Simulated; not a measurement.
# Cl8Pa2, a composed functional: a self-consistent calculation at fixed positions

Program: an electronic-structure code (development build), plane waves with its own PAW datasets. The cell is a known structure type with other elements put in, at an estimated volume. It was generated, and needn't be a real material.

## Input

Lengths are in Å, energies in eV and positions fractional. Keys for the starting density, mixing and convergence are left out.

```yaml
crystal:
  lattice:
    - [-4.148699, 4.148699, 3.741069]
    - [4.148699, -4.148699, 3.741069]
    - [4.148699, 4.148699, -3.741069]
  atoms:
    - { symbol: Cl, position: [0.361, 0.804, 0.557] }
    - { symbol: Cl, position: [0.804, 0.747, 0.443] }
    - { symbol: Cl, position: [0.747, 0.804, 0.943] }
    - { symbol: Cl, position: [0.804, 0.361, 0.057] }
    - { symbol: Cl, position: [0.639, 0.196, 0.443] }
    - { symbol: Cl, position: [0.196, 0.639, 0.943] }
    - { symbol: Cl, position: [0.253, 0.196, 0.057] }
    - { symbol: Cl, position: [0.196, 0.253, 0.557] }
    - { symbol: Pa, position: [0.125, 0.875, 0.25] }
    - { symbol: Pa, position: [0.875, 0.125, 0.75] }
kpoints:
  mp_grid: { grid: [3, 3, 3], shift: [0.5, 0.5, 0.5] }
magnetization:
  spin_polarized: false
scf:
  occupations: { method: fermi_dirac, width: 0.066 }
  lower_state_search: "off"
hamiltonian:
  pseudopotentials: { kind: paw }
  xc: { exchange: r2scan, correlation: pbesol }
basis:
  ecutwfc: 500
```

## Result

- Free energy: -36060.9578 eV per cell, -3606.0958 eV per atom (its zero depends on the PAW datasets)
- Energy extrapolated to zero smearing: -36060.8801 eV per cell
- Valence electrons: 82
- k-points at the start of the run: 6
- Spin: not polarised

Electrons near each atom are the smooth valence density's integral over a sphere (radii in Å: Cl 1.28, Pa 1.40). The spheres may overlap, only waves up to 11 Å⁻¹ are summed, and the values aren't ionic charges.

| Atom | Electrons |
|---|---|
| Cl 1 | 6.32 |
| Cl 2 | 6.32 |
| Cl 3 | 6.32 |
| Cl 4 | 6.32 |
| Cl 5 | 6.32 |
| Cl 6 | 6.32 |
| Cl 7 | 6.32 |
| Cl 8 | 6.32 |
| Pa 9 | 9.64 |
| Pa 10 | 9.64 |

Long-wave Fourier components of the smooth valence density, as its integral over the cell times exp(-iG·r), in electrons:

| h k l | d, Å | Re | Im |
|---|---|---|---|
| 0 1 0 | 5.557 | 12.9 | 0.00 |
| 0 1 -1 | 5.557 | -12.9 | 0.00 |
| 1 0 0 | 5.557 | 12.9 | 0.00 |
| 1 0 -1 | 5.557 | 12.9 | 0.00 |
| 1 -1 1 | 4.149 | -18.9 | 0.00 |
| 1 -1 -1 | 4.149 | 18.9 | 0.00 |
| 0 1 1 | 3.324 | -1.55 | 0.00 |
| 0 1 -2 | 3.324 | 1.55 | 0.00 |
| 1 0 1 | 3.324 | 1.55 | 0.00 |
| 1 0 -2 | 3.324 | 1.55 | 0.00 |
| 1 -2 0 | 3.324 | 1.55 | 0.00 |
| 1 -2 1 | 3.324 | 1.55 | 0.00 |
| 2 -1 0 | 3.324 | 1.55 | 0.00 |
| 2 -1 -1 | 3.324 | -1.55 | 0.00 |

This state isn't known to be the ground state.
